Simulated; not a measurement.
# La2Bi2, r2SCAN +U: a self-consistent calculation at fixed positions

Program: an electronic-structure code (development build), plane waves with its own PAW datasets. The cell is strained, with displaced atoms. It was generated, and needn't be a real material.

## Input

Lengths are in Å, energies in eV and positions fractional. Keys for the starting density, mixing and convergence are left out.

```yaml
crystal:
  lattice:
    - [-3.237931, -0.13008, 3.288153]
    - [3.222263, 0.294017, 3.272484]
    - [0.424098, 6.65141, 0.163937]
  atoms:
    - { symbol: La, position: [0.984545, 0.940194, 0.041196] }
    - { symbol: La, position: [0.476721, 0.485135, 0.446117] }
    - { symbol: Bi, position: [0.068047, 0.948755, 0.531689] }
    - { symbol: Bi, position: [0.447785, 0.477893, 0.9613] }
kpoints:
  mp_grid: { grid: [4, 4, 3], shift: [0.0, 0.5, 0.5] }
magnetization:
  spin_polarized: false
scf:
  occupations: { method: fermi_dirac }
  lower_state_search: "off"
hamiltonian:
  pseudopotentials: { kind: paw }
  xc: r2scan
  hubbard:
    projectors: all-electron-ortho-atomic
    sites: [{ species: La, l: f, u_eff: 4.75 }]
basis:
  ecutwfc: 500
```

## Result

- Free energy: -37354.9093 eV per cell, -9338.7273 eV per atom (its zero depends on the PAW datasets)
- Energy extrapolated to zero smearing: -37354.8883 eV per cell
- Valence electrons: 52
- k-points at the start of the run: 24
- Spin: not polarised

Electrons near each atom are the smooth valence density's integral over a sphere (radii in Å: La 1.40, Bi 1.40). The spheres may overlap, only waves up to 11 Å⁻¹ are summed, and the values aren't ionic charges.

| Atom | Electrons |
|---|---|
| La 1 | 8.14 |
| La 2 | 8.18 |
| Bi 3 | 13.10 |
| Bi 4 | 13.08 |

Eigenvalues of the Hubbard occupation matrices (for one spin):

- La 1 4f: 0.00 0.00 0.00 0.00 0.01 0.01 0.01
- La 2 4f: 0.00 0.00 0.00 0.01 0.01 0.01 0.01

Long-wave Fourier components of the smooth valence density, as its integral over the cell times exp(-iG·r), in electrons:

| h k l | d, Å | Re | Im |
|---|---|---|---|
| 0 0 1 | 6.603 | 0.07 | 0.65 |
| 1 0 0 | 4.609 | -0.38 | -8.65 |
| 0 1 0 | 4.564 | -0.92 | 3.78 |
| 0 1 1 | 3.999 | -8.74 | -1.99 |
| 1 0 -1 | 3.885 | -9.03 | 2.33 |
| 1 0 1 | 3.681 | -6.11 | 2.09 |
| 0 1 -1 | 3.550 | -8.46 | -1.92 |
| 0 0 2 | 3.301 | 23.5 | 1.29 |
| 1 1 0 | 3.277 | 24.9 | 6.11 |
| 1 -1 0 | 3.210 | 23.1 | -5.18 |
| 1 -1 -1 | 3.046 | 1.37 | 4.85 |
| 1 1 1 | 2.996 | -1.01 | 6.16 |
| 1 1 -1 | 2.879 | -1.08 | 3.83 |
| 0 1 2 | 2.852 | 2.35 | -7.84 |

This state isn't known to be the ground state.
